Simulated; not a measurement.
# Ir4Ho2, HSE06: a self-consistent calculation at fixed positions

Program: an electronic-structure code (development build), plane waves with its own PAW datasets. The cell is a known structure type with other elements put in, at an estimated volume. It was generated, and needn't be a real material.

## Input

Lengths are in Å, energies in eV and positions fractional. Keys for the starting density, mixing and convergence are left out.

```yaml
crystal:
  lattice:
    - [0.0, 3.790209, 3.790209]
    - [3.790209, 0.0, 3.790209]
    - [3.790209, 3.790209, 0.0]
  atoms:
    - { symbol: Ir, position: [0.625, 0.625, 0.625] }
    - { symbol: Ir, position: [0.125, 0.625, 0.625] }
    - { symbol: Ir, position: [0.625, 0.625, 0.125] }
    - { symbol: Ir, position: [0.625, 0.125, 0.625] }
    - { symbol: Ho, position: [0.0, 0.0, 0.0] }
    - { symbol: Ho, position: [0.25, 0.25, 0.25] }
kpoints:
  mp_grid: { grid: [3, 3, 3], shift: [0, 0, 0] }
magnetization:
  spin_polarized: false
scf:
  occupations: { method: fermi_dirac }
hamiltonian:
  pseudopotentials: { kind: paw }
  xc: hse06
basis:
  ecutwfc: 420
```

## Result

The hybrid ran on the mesh above. Its free energy and density were then corrected to a 4×4×4 mesh, by adding the change that a PBE run showed between the two meshes.

- Free energy: -70382.1250 eV per cell, -11730.3542 eV per atom (its zero depends on the PAW datasets)
- Valence electrons: 110
- Spin: not polarised

Electrons near each atom are the smooth valence density's integral over a sphere (radii in Å: Ir 1.40, Ho 1.40). The spheres may overlap, only waves up to 11 Å⁻¹ are summed, and the values aren't ionic charges.

| Atom | Electrons |
|---|---|
| Ir 1 | 16.14 |
| Ir 2 | 16.14 |
| Ir 3 | 16.14 |
| Ir 4 | 16.14 |
| Ho 5 | 18.84 |
| Ho 6 | 18.84 |

Long-wave Fourier components of the smooth valence density, as its integral over the cell times exp(-iG·r), in electrons:

| h k l | d, Å | Re | Im |
|---|---|---|---|
| 0 0 1 | 4.377 | -2.02 | 2.02 |
| 0 1 0 | 4.377 | -2.02 | 2.02 |
| 1 0 0 | 4.377 | -2.02 | 2.02 |
| 1 1 1 | 4.377 | -2.02 | -2.02 |
| 0 1 -1 | 2.680 | 24.5 | 0.00 |
| 1 0 -1 | 2.680 | 24.5 | 0.00 |
| 1 1 2 | 2.680 | 24.5 | 0.00 |
| 1 2 1 | 2.680 | 24.5 | 0.00 |
| 1 -1 0 | 2.680 | 24.5 | 0.00 |
| 2 1 1 | 2.680 | 24.5 | 0.00 |
| 0 1 2 | 2.286 | 20.8 | 20.8 |
| 0 2 1 | 2.286 | 20.8 | 20.8 |
| 1 0 2 | 2.286 | 20.8 | 20.8 |
| 1 -1 1 | 2.286 | 20.8 | -20.8 |

This state isn't known to be the ground state.
